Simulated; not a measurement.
# IrMn3N, a composed functional: a self-consistent calculation at fixed positions

Program: an electronic-structure code (development build), plane waves with its own PAW datasets. The cell is strained, with displaced atoms. It was generated, and needn't be a real material.

## Input

Lengths are in Å, energies in eV and positions fractional. Keys for the starting density, mixing and convergence are left out.

```yaml
crystal:
  lattice:
    - [3.81111, -0.000212, -0.001722]
    - [-0.000212, 3.80435, 0.003317]
    - [-0.001722, 0.003317, 3.801231]
  atoms:
    - { symbol: Ir, position: [0.002625, 0.997595, 0.991254], spin: 1.0 }
    - { symbol: Mn, position: [0.99742, 0.484033, 0.508636], spin: 4.5 }
    - { symbol: Mn, position: [0.502869, 0.008171, 0.486613], spin: 4.5 }
    - { symbol: Mn, position: [0.508766, 0.490835, 0.00273], spin: 4.5 }
    - { symbol: "N", position: [0.487892, 0.499421, 0.519742], spin: 0.0 }
kpoints:
  mp_grid: { grid: [5, 5, 5], shift: [0, 0, 0] }
magnetization:
  spin_polarized: true
scf:
  occupations: { method: fermi_dirac }
hamiltonian:
  pseudopotentials: { kind: paw }
  xc:
    exchange: hjs_pbesol
    correlation: pbesol
    exx: { coeff: 0.163, omega: 0.217 }
basis:
  ecutwfc: 420
```

## Result

- Free energy: -23824.8082 eV per cell, -4764.9616 eV per atom (its zero depends on the PAW datasets)
- Energy extrapolated to zero smearing: -23824.7786 eV per cell
- Valence electrons: 67
- k-points at the start of the run: 63
- Spin: collinear
- Total spin moment of the cell: about 3.3 μB

Electrons near each atom are the smooth valence density's integral over a sphere (radii in Å: Ir 1.40, Mn 1.40, N 1.02). The spheres may overlap, only waves up to 11 Å⁻¹ are summed, and the values aren't ionic charges. The spin moments are the program's own, from other spheres that don't overlap.

| Atom | Electrons | Spin moment, μB |
|---|---|---|
| Ir 1 | 16.19 | 0.11 |
| Mn 2 | 15.29 | 2.83 |
| Mn 3 | 15.26 | -2.89 |
| Mn 4 | 15.31 | 2.78 |
| N 5 | 5.38 | -0.01 |

Long-wave Fourier components of the smooth valence density, as its integral over the cell times exp(-iG·r), in electrons:

| h k l | d, Å | Re | Im |
|---|---|---|---|
| 1 0 0 | 3.811 | -3.44 | 0.56 |
| 0 1 0 | 3.804 | -3.44 | -2.30 |
| 0 0 1 | 3.801 | -3.40 | 0.60 |
| 1 -1 0 | 2.693 | 2.23 | -0.64 |
| 1 0 -1 | 2.693 | 2.14 | -1.30 |
| 1 1 0 | 2.692 | 2.34 | -0.19 |
| 0 1 1 | 2.691 | 2.22 | -0.03 |
| 1 0 1 | 2.690 | 2.24 | 1.90 |
| 0 1 -1 | 2.687 | 2.22 | 2.12 |
| 1 -1 -1 | 2.199 | 28.7 | -2.50 |
| 1 1 1 | 2.198 | 28.7 | 0.97 |
| 1 1 -1 | 2.196 | 28.5 | -0.58 |
| 1 -1 1 | 2.195 | 28.5 | -0.94 |
| 2 0 0 | 1.906 | 28.3 | -0.67 |

This state isn't known to be the ground state.
